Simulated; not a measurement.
# SmB2Rh3, PBE: a self-consistent calculation at fixed positions

Program: an electronic-structure code (development build), plane waves with its own PAW datasets. The cell is a known structure type with other elements put in, then strained and with its atoms displaced. It was generated, and needn't be a real material.

## Input

Lengths are in Å, energies in eV and positions fractional. Keys for the starting density, mixing and convergence are left out.

```yaml
crystal:
  lattice:
    - [5.565451, -0.005405, 0.000137]
    - [-2.787406, 4.821935, 0.006208]
    - [7.5e-05, 0.003939, 3.026873]
  atoms:
    - { symbol: Sm, position: [0.991245, 0.985825, 0.023273] }
    - { symbol: B, position: [0.320938, 0.675185, 0.939197] }
    - { symbol: B, position: [0.614085, 0.249343, 0.092317] }
    - { symbol: Rh, position: [0.48833, 0.982895, 0.498887] }
    - { symbol: Rh, position: [0.539077, 0.538189, 0.587384] }
    - { symbol: Rh, position: [0.020552, 0.546885, 0.531602] }
kpoints:
  mp_grid: { grid: [4, 4, 6], shift: [0.5, 0.5, 0.5] }
magnetization:
  spin_polarized: false
scf:
  occupations: { method: fermi_dirac }
  lower_state_search: "off"
hamiltonian:
  pseudopotentials: { kind: paw }
  xc: pbe
basis:
  ecutwfc: 420
```

## Result

- Free energy: -27762.2189 eV per cell, -4627.0365 eV per atom (its zero depends on the PAW datasets)
- Energy extrapolated to zero smearing: -27761.8321 eV per cell
- Valence electrons: 73
- k-points at the start of the run: 48
- Spin: not polarised

Electrons near each atom are the smooth valence density's integral over a sphere (radii in Å: Sm 1.40, B 1.15, Rh 1.40). The spheres may overlap, only waves up to 11 Å⁻¹ are summed, and the values aren't ionic charges.

| Atom | Electrons |
|---|---|
| Sm 1 | 13.86 |
| B 2 | 3.42 |
| B 3 | 3.24 |
| Rh 4 | 17.09 |
| Rh 5 | 16.50 |
| Rh 6 | 16.65 |

Long-wave Fourier components of the smooth valence density, as its integral over the cell times exp(-iG·r), in electrons:

| h k l | d, Å | Re | Im |
|---|---|---|---|
| 1 -1 0 | 4.824 | -4.44 | -2.24 |
| 0 1 0 | 4.819 | -1.98 | 9.82 |
| 1 0 0 | 4.816 | -4.13 | 0.69 |
| 0 0 1 | 3.027 | -19.5 | 6.21 |
| 1 -2 0 | 2.785 | -0.81 | 1.86 |
| 2 -1 0 | 2.783 | 0.51 | 3.13 |
| 1 1 0 | 2.780 | -0.35 | -0.12 |
| 0 1 1 | 2.566 | 11.3 | -12.7 |
| 1 -1 -1 | 2.565 | 16.8 | -1.08 |
| 1 0 1 | 2.564 | 13.9 | -3.55 |
| 1 -1 1 | 2.562 | 15.9 | 3.29 |
| 1 0 -1 | 2.561 | 14.1 | 3.59 |
| 0 1 -1 | 2.560 | 16.4 | 2.96 |
| 2 -2 0 | 2.412 | 31.6 | 1.65 |

This state isn't known to be the ground state.
